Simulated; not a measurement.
# CdNa4P2, a composed functional: a self-consistent calculation at fixed positions

Program: an electronic-structure code (development build), plane waves with its own PAW datasets. The cell is disordered. It was generated, and needn't be a real material.

## Input

Lengths are in Å, energies in eV and positions fractional. Keys for the starting density, mixing and convergence are left out.

```yaml
crystal:
  lattice:
    - [5.288521, -1.22984, 0.636638]
    - [0.403886, 6.904815, 1.652165]
    - [-1.825168, 0.364383, 7.114813]
  atoms:
    - { symbol: Cd, position: [0.755301, 0.129528, 0.393046] }
    - { symbol: Na, position: [0.304617, 0.066659, 0.682039] }
    - { symbol: Na, position: [0.187088, 0.011791, 0.161736] }
    - { symbol: P, position: [0.114057, 0.613224, 0.751546] }
    - { symbol: P, position: [0.635502, 0.825429, 0.050523] }
    - { symbol: Na, position: [0.245176, 0.490134, 0.279385] }
    - { symbol: Na, position: [0.619634, 0.415914, 0.935473] }
kpoints:
  mp_grid: { grid: [4, 3, 3], shift: [0.0, 0.5, 0.5] }
magnetization:
  spin_polarized: false
scf:
  occupations: { method: fermi_dirac }
  lower_state_search: "off"
hamiltonian:
  pseudopotentials: { kind: paw }
  xc:
    exchange: { pbe: { weight: 1.0, kappa: 0.859, mu: 0.2684 } }
    correlation: pbe
basis:
  ecutwfc: 420
```

## Result

- Free energy: -15791.6835 eV per cell, -2255.9548 eV per atom (its zero depends on the PAW datasets)
- Energy extrapolated to zero smearing: -15791.5846 eV per cell
- Valence electrons: 66
- k-points at the start of the run: 19
- Spin: not polarised

Electrons near each atom are the smooth valence density's integral over a sphere (radii in Å: Cd 1.40, Na 1.40, P 1.39). The spheres may overlap, only waves up to 11 Å⁻¹ are summed, and the values aren't ionic charges.

| Atom | Electrons |
|---|---|
| Cd 1 | 18.60 |
| Na 2 | 8.17 |
| Na 3 | 8.18 |
| P 4 | 3.91 |
| P 5 | 3.96 |
| Na 6 | 8.14 |
| Na 7 | 8.17 |

Long-wave Fourier components of the smooth valence density, as its integral over the cell times exp(-iG·r), in electrons:

| h k l | d, Å | Re | Im |
|---|---|---|---|
| 0 0 1 | 7.062 | -3.20 | -12.8 |
| 0 1 0 | 6.831 | 11.7 | -15.2 |
| 0 1 1 | 5.648 | -17.4 | 4.69 |
| 1 0 0 | 5.384 | -4.21 | 0.65 |
| 1 0 -1 | 4.524 | -9.32 | -0.84 |
| 1 -1 0 | 4.463 | -7.25 | 0.87 |
| 0 1 -1 | 4.402 | -5.61 | 14.8 |
| 1 -1 -1 | 4.286 | -5.85 | -16.4 |
| 1 0 1 | 4.075 | -0.86 | -9.47 |
| 1 1 0 | 4.028 | 12.3 | 5.93 |
| 1 1 1 | 3.598 | 8.52 | -21.9 |
| 0 0 2 | 3.531 | -6.53 | 9.16 |
| 0 1 2 | 3.506 | 11.8 | -11.0 |
| 0 2 1 | 3.420 | -0.96 | 14.4 |

This state isn't known to be the ground state.
